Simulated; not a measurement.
# P2Tl2O8, r2SCAN: a self-consistent calculation at fixed positions

Program: an electronic-structure code (development build), plane waves with its own PAW datasets. The cell matches entry 2310637 of the Crystallography Open Database, at 0.984 times its volume per atom.

## Input

Lengths are in Å, energies in eV and positions fractional. Keys for the starting density, mixing and convergence are left out.

```yaml
crystal:
  lattice:
    - [2.683155, 3.983701, 0.0]
    - [2.683155, -3.983701, 0.0]
    - [0.0, 0.0, -7.033396]
  atoms:
    - { symbol: P, position: [0.358, 0.642, 0.75] }
    - { symbol: P, position: [0.642, 0.358, 0.25] }
    - { symbol: Tl, position: [0.0, 0.0, 0.0] }
    - { symbol: Tl, position: [0.0, 0.0, 0.5] }
    - { symbol: O, position: [0.706, 0.766, 0.75] }
    - { symbol: O, position: [0.294, 0.234, 0.25] }
    - { symbol: O, position: [0.766, 0.706, 0.25] }
    - { symbol: O, position: [0.234, 0.294, 0.75] }
    - { symbol: O, position: [0.246, 0.754, 0.93] }
    - { symbol: O, position: [0.754, 0.246, 0.43] }
    - { symbol: O, position: [0.754, 0.246, 0.07] }
    - { symbol: O, position: [0.246, 0.754, 0.57] }
kpoints:
  mp_grid: { grid: [4, 4, 3], shift: [0.5, 0.5, 0.5] }
magnetization:
  spin_polarized: false
scf:
  occupations: { method: fermi_dirac }
  lower_state_search: "off"
hamiltonian:
  pseudopotentials: { kind: paw }
  xc: r2scan
basis:
  ecutwfc: 500
```

## Result

- Free energy: -28983.8886 eV per cell, -2415.3241 eV per atom (its zero depends on the PAW datasets)
- Energy extrapolated to zero smearing: -28983.8886 eV per cell
- Valence electrons: 84
- k-points at the start of the run: 12
- Spin: not polarised

Electrons near each atom are the smooth valence density's integral over a sphere (radii in Å: P 1.39, Tl 1.40, O 0.95). The spheres may overlap, only waves up to 11 Å⁻¹ are summed, and the values aren't ionic charges.

| Atom | Electrons |
|---|---|
| P 1 | 9.52 |
| P 2 | 9.52 |
| Tl 3 | 11.43 |
| Tl 4 | 11.43 |
| O 5 | 5.93 |
| O 6 | 5.93 |
| O 7 | 5.93 |
| O 8 | 5.93 |
| O 9 | 5.95 |
| O 10 | 5.95 |
| O 11 | 5.95 |
| O 12 | 5.95 |

Long-wave Fourier components of the smooth valence density, as its integral over the cell times exp(-iG·r), in electrons:

| h k l | d, Å | Re | Im |
|---|---|---|---|
| 0 1 0 | 4.451 | 13.7 | 0.00 |
| 1 0 0 | 4.451 | 13.7 | 0.00 |
| 1 -1 0 | 3.984 | 14.6 | 0.00 |
| 0 1 1 | 3.761 | -12.4 | 0.00 |
| 0 1 -1 | 3.761 | 12.4 | 0.00 |
| 1 0 1 | 3.761 | 12.4 | 0.00 |
| 1 0 -1 | 3.761 | -12.4 | 0.00 |
| 0 0 2 | 3.517 | 4.64 | 0.00 |
| 1 -1 1 | 3.466 | -10.5 | 0.00 |
| 1 -1 -1 | 3.466 | 10.5 | 0.00 |
| 0 1 2 | 2.759 | 15.9 | 0.00 |
| 0 1 -2 | 2.759 | 15.9 | 0.00 |
| 1 0 2 | 2.759 | 15.9 | 0.00 |
| 1 0 -2 | 2.759 | 15.9 | 0.00 |

This state isn't known to be the ground state.
